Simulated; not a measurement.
# Br6B2Sc2, BLYP: a self-consistent calculation at fixed positions

Program: an electronic-structure code (development build), plane waves with its own PAW datasets. The cell is a known structure type with other elements put in, at an estimated volume. It was generated, and needn't be a real material.

## Input

Lengths are in Å, energies in eV and positions fractional. Keys for the starting density, mixing and convergence are left out.

```yaml
crystal:
  lattice:
    - [6.499842, 0.0, 0.0]
    - [-3.249921, 5.629031, 0.0]
    - [-3.249921, 1.876344, 6.964373]
  atoms:
    - { symbol: Br, position: [0.96038, 0.75, 0.75] }
    - { symbol: Br, position: [0.25, 0.46038, 0.75] }
    - { symbol: Br, position: [0.53962, 0.03962, 0.75] }
    - { symbol: Br, position: [0.03962, 0.25, 0.25] }
    - { symbol: Br, position: [0.75, 0.53962, 0.25] }
    - { symbol: Br, position: [0.46038, 0.96038, 0.25] }
    - { symbol: B, position: [0.25, 0.75, 0.75] }
    - { symbol: B, position: [0.75, 0.25, 0.25] }
    - { symbol: Sc, position: [0.0, 0.0, 0.0] }
    - { symbol: Sc, position: [0.5, 0.5, 0.5] }
kpoints:
  mp_grid: { grid: [4, 4, 3], shift: [0.5, 0.5, 0.5] }
magnetization:
  spin_polarized: false
scf:
  occupations: { method: methfessel_paxton, width: 0.071 }
  lower_state_search: "off"
hamiltonian:
  pseudopotentials: { kind: paw }
  xc: blyp
basis:
  ecutwfc: 420
```

## Result

- Free energy: -21363.8354 eV per cell, -2136.3835 eV per atom (its zero depends on the PAW datasets)
- Energy extrapolated to zero smearing: -21363.8352 eV per cell
- Valence electrons: 70
- k-points at the start of the run: 16
- Spin: not polarised

Electrons near each atom are the smooth valence density's integral over a sphere (radii in Å: Br 1.40, B 1.15, Sc 1.40). The spheres may overlap, only waves up to 11 Å⁻¹ are summed, and the values aren't ionic charges.

| Atom | Electrons |
|---|---|
| Br 1 | 6.31 |
| Br 2 | 6.31 |
| Br 3 | 6.31 |
| Br 4 | 6.31 |
| Br 5 | 6.31 |
| Br 6 | 6.31 |
| B 7 | 3.36 |
| B 8 | 3.36 |
| Sc 9 | 9.48 |
| Sc 10 | 9.48 |

Long-wave Fourier components of the smooth valence density, as its integral over the cell times exp(-iG·r), in electrons:

| h k l | d, Å | Re | Im |
|---|---|---|---|
| 0 1 1 | 4.955 | 7.55 | 0.00 |
| 1 0 -1 | 4.955 | 7.55 | 0.00 |
| 1 -1 0 | 4.955 | 7.56 | 0.00 |
| 0 1 -1 | 3.829 | 22.7 | 0.00 |
| 1 0 1 | 3.829 | 22.7 | 0.00 |
| 1 -1 -2 | 3.829 | 22.7 | 0.00 |
| 0 0 2 | 3.482 | -9.95 | 0.00 |
| 1 -2 -1 | 3.250 | 7.75 | 0.00 |
| 1 1 0 | 3.250 | 7.75 | 0.00 |
| 2 -1 -1 | 3.250 | 7.75 | 0.00 |
| 1 -2 -2 | 2.945 | 13.3 | 0.00 |
| 1 1 1 | 2.945 | -13.3 | 0.00 |
| 1 1 -1 | 2.945 | 13.3 | 0.00 |
| 1 -2 0 | 2.945 | -13.3 | 0.00 |

This state isn't known to be the ground state.
